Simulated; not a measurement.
# Sn2Ca2O6, PBE: a self-consistent calculation at fixed positions

Program: an electronic-structure code (development build), plane waves with its own PAW datasets. The cell is strained, with displaced atoms. It was generated, and needn't be a real material.

## Input

Lengths are in Å, energies in eV and positions fractional. Keys for the starting density, mixing and convergence are left out.

```yaml
crystal:
  lattice:
    - [2.545034, -1.8373, -4.497104]
    - [0.100244, 2.886963, -4.334572]
    - [3.248499, 1.810057, 4.346036]
  atoms:
    - { symbol: Sn, position: [0.145603, 0.164983, 0.46095] }
    - { symbol: Sn, position: [0.845516, 0.839585, 0.520329] }
    - { symbol: Ca, position: [0.368581, 0.353653, 0.092831] }
    - { symbol: Ca, position: [0.633044, 0.63021, 0.888334] }
    - { symbol: O, position: [0.563277, 0.964431, 0.72305] }
    - { symbol: O, position: [0.20425, 0.565588, 0.71183] }
    - { symbol: O, position: [0.962897, 0.181066, 0.690301] }
    - { symbol: O, position: [0.437715, 0.019198, 0.291862] }
    - { symbol: O, position: [0.797025, 0.437414, 0.267105] }
    - { symbol: O, position: [0.022289, 0.823663, 0.286202] }
kpoints:
  mp_grid: { grid: [4, 4, 4], shift: [0.5, 0.0, 0.0] }
magnetization:
  spin_polarized: false
scf:
  occupations: { method: fermi_dirac }
  lower_state_search: "off"
hamiltonian:
  pseudopotentials: { kind: paw }
  xc: pbe
basis:
  ecutwfc: 420
```

## Result

- Free energy: -19090.7098 eV per cell, -1909.0710 eV per atom (its zero depends on the PAW datasets)
- Energy extrapolated to zero smearing: -19090.7098 eV per cell
- Valence electrons: 84
- k-points at the start of the run: 32
- Spin: not polarised

Electrons near each atom are the smooth valence density's integral over a sphere (radii in Å: Sn 1.40, Ca 1.40, O 0.95). The spheres may overlap, only waves up to 11 Å⁻¹ are summed, and the values aren't ionic charges.

| Atom | Electrons |
|---|---|
| Sn 1 | 13.63 |
| Sn 2 | 13.60 |
| Ca 3 | 8.65 |
| Ca 4 | 8.78 |
| O 5 | 5.81 |
| O 6 | 5.86 |
| O 7 | 5.91 |
| O 8 | 5.89 |
| O 9 | 5.88 |
| O 10 | 5.90 |

Long-wave Fourier components of the smooth valence density, as its integral over the cell times exp(-iG·r), in electrons:

| h k l | d, Å | Re | Im |
|---|---|---|---|
| 0 0 1 | 4.866 | -16.5 | -0.75 |
| 1 0 0 | 4.497 | 6.10 | 0.94 |
| 1 1 -1 | 4.390 | 5.88 | -0.32 |
| 0 1 0 | 4.320 | 6.75 | -0.02 |
| 1 0 -1 | 3.976 | -15.3 | 1.43 |
| 1 1 0 | 3.943 | -12.1 | -0.51 |
| 0 1 -1 | 3.791 | -12.5 | 0.95 |
| 1 0 1 | 2.886 | -19.9 | -1.48 |
| 0 1 1 | 2.862 | -19.8 | -1.37 |
| 1 1 -2 | 2.841 | -18.5 | 3.50 |
| 2 1 -1 | 2.741 | 11.6 | -1.07 |
| 1 -1 0 | 2.656 | 14.3 | 0.52 |
| 1 2 -1 | 2.602 | 14.1 | 0.74 |
| 1 1 1 | 2.491 | 4.30 | 0.79 |

This state isn't known to be the ground state.
